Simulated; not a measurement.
# Hg2Se2, PBE: a self-consistent calculation at fixed positions

Program: an electronic-structure code (development build), plane waves with its own PAW datasets. The cell is strained, with displaced atoms. It was generated, and needn't be a real material.

## Input

Lengths are in Å, energies in eV and positions fractional. Keys for the starting density, mixing and convergence are left out.

```yaml
crystal:
  lattice:
    - [-3.179567, -0.051574, 3.205312]
    - [3.071133, -0.023622, 3.096878]
    - [0.027951, 6.201838, -0.075196]
  atoms:
    - { symbol: Hg, position: [0.018803, 0.999101, 0.007892] }
    - { symbol: Hg, position: [0.526845, 0.496339, 0.473401] }
    - { symbol: Se, position: [0.963001, 0.532281, 0.294499] }
    - { symbol: Se, position: [0.433064, 0.006575, 0.76818] }
kpoints:
  mp_grid: { grid: [4, 4, 3], shift: [0.5, 0.0, 0.0] }
magnetization:
  spin_polarized: false
scf:
  occupations: { method: fermi_dirac }
  lower_state_search: "off"
hamiltonian:
  pseudopotentials: { kind: paw }
  xc: pbe
basis:
  ecutwfc: 420
```

## Result

- Free energy: -38565.0839 eV per cell, -9641.2710 eV per atom (its zero depends on the PAW datasets)
- Energy extrapolated to zero smearing: -38565.0803 eV per cell
- Valence electrons: 72
- k-points at the start of the run: 24
- Spin: not polarised

Electrons near each atom are the smooth valence density's integral over a sphere (radii in Å: Hg 1.40, Se 1.40). The spheres may overlap, only waves up to 11 Å⁻¹ are summed, and the values aren't ionic charges.

| Atom | Electrons |
|---|---|
| Hg 1 | 18.55 |
| Hg 2 | 18.65 |
| Se 3 | 15.14 |
| Se 4 | 14.98 |

Long-wave Fourier components of the smooth valence density, as its integral over the cell times exp(-iG·r), in electrons:

| h k l | d, Å | Re | Im |
|---|---|---|---|
| 0 0 1 | 6.200 | -2.09 | -3.28 |
| 1 0 0 | 4.514 | 0.92 | -1.57 |
| 0 1 0 | 4.361 | 0.29 | 1.82 |
| 1 0 -1 | 3.690 | 15.7 | 15.5 |
| 1 0 1 | 3.610 | 31.3 | -26.0 |
| 0 1 -1 | 3.585 | 30.0 | -25.3 |
| 0 1 1 | 3.549 | 35.3 | 24.4 |
| 1 1 0 | 3.149 | 4.11 | -7.85 |
| 1 -1 0 | 3.124 | 5.35 | -13.7 |
| 0 0 2 | 3.100 | 4.64 | 11.4 |
| 1 1 -1 | 2.835 | -1.20 | 2.16 |
| 1 -1 -1 | 2.799 | 1.88 | 4.13 |
| 1 1 1 | 2.781 | 5.07 | -2.08 |
| 1 -1 1 | 2.780 | 1.73 | -1.22 |

This state isn't known to be the ground state.
